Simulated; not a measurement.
# Rh3TaCe4Te4, r2SCAN: a self-consistent calculation at fixed positions

Program: an electronic-structure code (development build), plane waves with its own PAW datasets. The cell is a stack of two films. It was generated, and needn't be a real material.

## Input

Lengths are in Å, energies in eV and positions fractional. Keys for the starting density, mixing and convergence are left out.

```yaml
crystal:
  lattice:
    - [4.06073, -0.030045, 0.070693]
    - [0.030045, -4.105657, -0.029292]
    - [0.307734, 0.127512, 18.201249]
  atoms:
    - { symbol: Rh, position: [0.524179, 0.116699, 0.046617] }
    - { symbol: Rh, position: [0.014309, 0.142374, 0.135132] }
    - { symbol: Rh, position: [0.02917, 0.626175, 0.050646] }
    - { symbol: Ta, position: [0.508491, 0.67543, 0.13701] }
    - { symbol: Ce, position: [0.04749, 0.172756, 0.288836] }
    - { symbol: Ce, position: [0.56692, 0.72416, 0.496737] }
    - { symbol: Ce, position: [0.064709, 0.170839, 0.699616] }
    - { symbol: Ce, position: [0.533297, 0.709759, 0.902064] }
    - { symbol: Te, position: [0.548261, 0.656072, 0.294339] }
    - { symbol: Te, position: [0.03968, 0.189452, 0.494664] }
    - { symbol: Te, position: [0.559026, 0.717277, 0.693157] }
    - { symbol: Te, position: [0.05363, 0.194742, 0.895911] }
kpoints:
  mp_grid: { grid: [5, 5, 1], shift: [0.5, 0.0, 0.0] }
magnetization:
  spin_polarized: false
scf:
  occupations: { method: gaussian, width: 0.0335 }
  lower_state_search: standard
hamiltonian:
  pseudopotentials: { kind: paw }
  xc: r2scan
basis:
  ecutwfc: 500
```

## Result

- Free energy: -83535.7824 eV per cell, -6961.3152 eV per atom (its zero depends on the PAW datasets)
- Energy extrapolated to zero smearing: -83535.7743 eV per cell
- Valence electrons: 176
- k-points at the start of the run: 13
- Spin: not polarised

Electrons near each atom are the smooth valence density's integral over a sphere (radii in Å: Rh 1.40, Ta 1.40, Ce 1.40, Te 1.40). The spheres may overlap, only waves up to 11 Å⁻¹ are summed, and the values aren't ionic charges.

| Atom | Electrons |
|---|---|
| Rh 1 | 16.41 |
| Rh 2 | 16.49 |
| Rh 3 | 16.43 |
| Ta 4 | 11.20 |
| Ce 5 | 9.51 |
| Ce 6 | 9.48 |
| Ce 7 | 9.48 |
| Ce 8 | 9.47 |
| Te 9 | 14.48 |
| Te 10 | 14.44 |
| Te 11 | 14.45 |
| Te 12 | 14.40 |

Long-wave Fourier components of the smooth valence density, as its integral over the cell times exp(-iG·r), in electrons:

| h k l | d, Å | Re | Im |
|---|---|---|---|
| 0 0 1 | 18.192 | 29.8 | -17.4 |
| 0 0 2 | 9.096 | 13.5 | -23.6 |
| 0 0 3 | 6.064 | 1.97 | -14.2 |
| 0 0 4 | 4.548 | 4.25 | -4.11 |
| 0 1 0 | 4.105 | 8.06 | -1.28 |
| 1 0 0 | 4.059 | 4.54 | -0.69 |
| 0 1 -1 | 4.017 | 3.23 | -5.94 |
| 0 1 1 | 3.992 | 2.50 | -1.54 |
| 1 0 1 | 3.991 | 5.11 | -4.59 |
| 1 0 -1 | 3.933 | 3.57 | -2.90 |
| 0 1 -2 | 3.762 | 1.19 | -7.38 |
| 1 0 2 | 3.755 | 13.7 | -2.50 |
| 0 1 2 | 3.721 | 10.5 | -15.1 |
| 1 0 -2 | 3.660 | 10.2 | -3.87 |

This state isn't known to be the ground state.
